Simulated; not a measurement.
# H2La2Rb2, a composed functional: a self-consistent calculation at fixed positions

Program: an electronic-structure code (development build), plane waves with its own PAW datasets. The cell is a known structure type with other elements put in, at an estimated volume. It was generated, and needn't be a real material.

## Input

Lengths are in Å, energies in eV and positions fractional. Keys for the starting density, mixing and convergence are left out.

```yaml
crystal:
  lattice:
    - [4.386432, 0.0, 0.0]
    - [0.0, 4.386432, 0.0]
    - [0.0, 0.0, 7.796226]
  atoms:
    - { symbol: H, position: [0.0, 0.0, 0.0] }
    - { symbol: H, position: [0.5, 0.5, 0.0] }
    - { symbol: La, position: [0.5, 0.0, 0.1622] }
    - { symbol: La, position: [0.0, 0.5, 0.8378] }
    - { symbol: Rb, position: [0.5, 0.0, 0.6349] }
    - { symbol: Rb, position: [0.0, 0.5, 0.3651] }
kpoints:
  mp_grid: { grid: [4, 4, 3], shift: [0.0, 0.0, 0.0] }
magnetization:
  spin_polarized: false
scf:
  occupations: { method: fermi_dirac }
  lower_state_search: "off"
hamiltonian:
  pseudopotentials: { kind: paw }
  xc:
    exchange: { pbe: { weight: 1.0, kappa: 1.208, mu: 0.1487 } }
    correlation: { pbe: { weight: 1.0, beta: 0.0826 } }
basis:
  ecutwfc: 420
```

## Result

- Free energy: -18823.6507 eV per cell, -3137.2751 eV per atom (its zero depends on the PAW datasets)
- Energy extrapolated to zero smearing: -18823.5477 eV per cell
- Valence electrons: 42
- k-points at the start of the run: 12
- Spin: not polarised

Electrons near each atom are the smooth valence density's integral over a sphere (radii in Å: H 0.66, La 1.40, Rb 1.40). The spheres may overlap, only waves up to 11 Å⁻¹ are summed, and the values aren't ionic charges.

| Atom | Electrons |
|---|---|
| H 1 | 0.60 |
| H 2 | 0.60 |
| La 3 | 8.24 |
| La 4 | 8.24 |
| Rb 5 | 7.55 |
| Rb 6 | 7.55 |

Long-wave Fourier components of the smooth valence density, as its integral over the cell times exp(-iG·r), in electrons:

| h k l | d, Å | Re | Im |
|---|---|---|---|
| 0 0 1 | 7.796 | 1.38 | 0.00 |
| 0 0 2 | 3.898 | -4.69 | 0.00 |
| 0 1 1 | 3.823 | 0.00 | -1.52 |
| 0 1 -1 | 3.823 | 0.00 | 1.52 |
| 1 0 1 | 3.823 | 0.00 | 1.52 |
| 1 0 -1 | 3.823 | 0.00 | -1.52 |
| 1 1 0 | 3.102 | -15.5 | 0.00 |
| 1 -1 0 | 3.102 | -15.5 | 0.00 |
| 0 1 2 | 2.914 | 0.00 | -14.5 |
| 0 1 -2 | 2.914 | 0.00 | 14.5 |
| 1 0 2 | 2.914 | 0.00 | 14.5 |
| 1 0 -2 | 2.914 | 0.00 | -14.5 |
| 1 1 1 | 2.882 | 2.57 | 0.00 |
| 1 1 -1 | 2.882 | 2.57 | 0.00 |

This state isn't known to be the ground state.
